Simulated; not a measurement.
# IH, PBE: a self-consistent calculation at fixed positions

Program: an electronic-structure code (development build), plane waves with its own PAW datasets. The cell is a known structure type with other elements put in, at an estimated volume. It was generated, and needn't be a real material.

## Input

Lengths are in Å, energies in eV and positions fractional. Keys for the starting density, mixing and convergence are left out.

```yaml
crystal:
  lattice:
    - [0.0, 2.782617, 2.782617]
    - [2.782617, 0.0, 2.782617]
    - [2.782617, 2.782617, 0.0]
  atoms:
    - { symbol: I, position: [0.0, 0.0, 0.0] }
    - { symbol: H, position: [0.5, 0.5, 0.5] }
kpoints:
  mp_grid: { grid: [6, 6, 6], shift: [0.0, 0.0, 0.0] }
magnetization:
  spin_polarized: false
scf:
  occupations: { method: fermi_dirac }
  lower_state_search: "off"
hamiltonian:
  pseudopotentials: { kind: paw }
  xc: pbe
basis:
  ecutwfc: 420
```

## Result

- Free energy: -7526.7214 eV per cell, -3763.3607 eV per atom (its zero depends on the PAW datasets)
- Energy extrapolated to zero smearing: -7526.6967 eV per cell
- Valence electrons: 18
- k-points at the start of the run: 16
- Spin: not polarised

Electrons near each atom are the smooth valence density's integral over a sphere (radii in Å: I 1.40, H 0.66). The spheres may overlap, only waves up to 11 Å⁻¹ are summed, and the values aren't ionic charges.

| Atom | Electrons |
|---|---|
| I 1 | 14.92 |
| H 2 | 0.40 |

Long-wave Fourier components of the smooth valence density, as the integral over the cell of the density times exp(-iG·r), in electrons:

| h k l | d, Å | Re | Im |
|---|---|---|---|
| 0 0 1 | 3.213 | 10.1 | 0.00 |
| 0 1 0 | 3.213 | 10.1 | 0.00 |
| 1 0 0 | 3.213 | 10.1 | 0.00 |
| 1 1 1 | 3.213 | 10.1 | 0.00 |
| 0 1 1 | 2.783 | 9.90 | 0.00 |
| 1 0 1 | 2.783 | 9.90 | 0.00 |
| 1 1 0 | 2.783 | 9.90 | 0.00 |
| 0 1 -1 | 1.968 | 6.61 | 0.00 |
| 1 0 -1 | 1.968 | 6.61 | 0.00 |
| 1 1 2 | 1.968 | 6.61 | 0.00 |
| 1 2 1 | 1.968 | 6.61 | 0.00 |
| 1 -1 0 | 1.968 | 6.61 | 0.00 |
| 2 1 1 | 1.968 | 6.61 | 0.00 |
| 0 1 2 | 1.678 | 4.87 | 0.00 |

This state isn't known to be the ground state.
